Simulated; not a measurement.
# Sr9Ag6, r2SCAN: a self-consistent calculation at fixed positions

Program: an electronic-structure code (development build), plane waves with its own PAW datasets. The cell is a slab in vacuum. It was generated, and needn't be a real material.

## Input

Lengths are in Å, energies in eV and positions fractional. Keys for the starting density, mixing and convergence are left out.

```yaml
crystal:
  lattice:
    - [8.536303, 0.0, 0.0]
    - [0.303906, 9.754738, 0.0]
    - [0.0, 0.0, 22.57073661]
  atoms:
    - { symbol: Sr, position: [0.87951, 0.691363, 0.38035907] }
    - { symbol: Sr, position: [0.528334, 0.210931, 0.52430728] }
    - { symbol: Sr, position: [0.360832, 0.590965, 0.59158596] }
    - { symbol: Sr, position: [0.224218, 0.461253, 0.41734958] }
    - { symbol: Sr, position: [0.90165, 0.448529, 0.57003811] }
    - { symbol: Sr, position: [0.05843, 0.110406, 0.48754239] }
    - { symbol: Ag, position: [0.585279, 0.545371, 0.46215903] }
    - { symbol: Ag, position: [0.679724, 0.021671, 0.41704291] }
    - { symbol: Ag, position: [0.345705, 0.917713, 0.57136547] }
    - { symbol: Ag, position: [0.825379, 0.118936, 0.62340618] }
    - { symbol: Ag, position: [0.397253, 0.128646, 0.38389263] }
    - { symbol: Ag, position: [0.056637, 0.743465, 0.50644362] }
    - { symbol: Sr, position: [0.700935, 0.816607, 0.55723261] }
    - { symbol: Sr, position: [0.350503, 0.859666, 0.43044082] }
    - { symbol: Sr, position: [0.723249, 0.345784, 0.37659382] }
kpoints:
  mp_grid: { grid: [2, 2, 1], shift: [0.5, 0.0, 0.0] }
magnetization:
  spin_polarized: false
scf:
  occupations: { method: cold, width: 0.1893 }
  lower_state_search: "off"
hamiltonian:
  pseudopotentials: { kind: paw }
  xc: r2scan
efield:
  axis: 3
  dipole_correction: true
basis:
  ecutwfc: 500
```

## Result

- Free energy: -77615.9936 eV per cell, -5174.3996 eV per atom (its zero depends on the PAW datasets)
- Energy extrapolated to zero smearing: -77615.9950 eV per cell
- Valence electrons: 204
- k-points at the start of the run: 2
- Spin: not polarised

Electrons near each atom are the smooth valence density's integral over a sphere (radii in Å: Sr 1.40, Ag 1.40). The spheres may overlap, only waves up to 11 Å⁻¹ are summed, and the values aren't ionic charges.

| Atom | Electrons |
|---|---|
| Sr 1 | 7.95 |
| Sr 2 | 7.95 |
| Sr 3 | 7.94 |
| Sr 4 | 7.95 |
| Sr 5 | 7.92 |
| Sr 6 | 7.93 |
| Ag 7 | 18.03 |
| Ag 8 | 18.03 |
| Ag 9 | 18.01 |
| Ag 10 | 17.95 |
| Ag 11 | 18.05 |
| Ag 12 | 18.01 |
| Sr 13 | 7.96 |
| Sr 14 | 8.01 |
| Sr 15 | 7.98 |

Long-wave Fourier components of the smooth valence density, as its integral over the cell times exp(-iG·r), in electrons:

| h k l | d, Å | Re | Im |
|---|---|---|---|
| 0 0 1 | 22.571 | -175 | -13.1 |
| 0 0 2 | 11.285 | 104 | 19.0 |
| 0 1 0 | 9.755 | 27.1 | 5.71 |
| 0 1 1 | 8.954 | -26.9 | -6.43 |
| 0 1 -1 | 8.954 | -15.4 | -14.5 |
| 1 0 0 | 8.532 | -23.2 | 13.5 |
| 1 0 1 | 7.981 | 19.1 | 5.81 |
| 1 0 -1 | 7.981 | 20.4 | -22.9 |
| 0 0 3 | 7.524 | -25.0 | -15.3 |
| 0 1 2 | 7.380 | 16.0 | 15.6 |
| 0 1 -2 | 7.380 | -4.28 | 26.7 |
| 1 0 2 | 6.806 | -11.5 | -24.8 |
| 1 0 -2 | 6.806 | -9.16 | 19.0 |
| 1 1 0 | 6.524 | 6.80 | 9.20 |

This state isn't known to be the ground state.
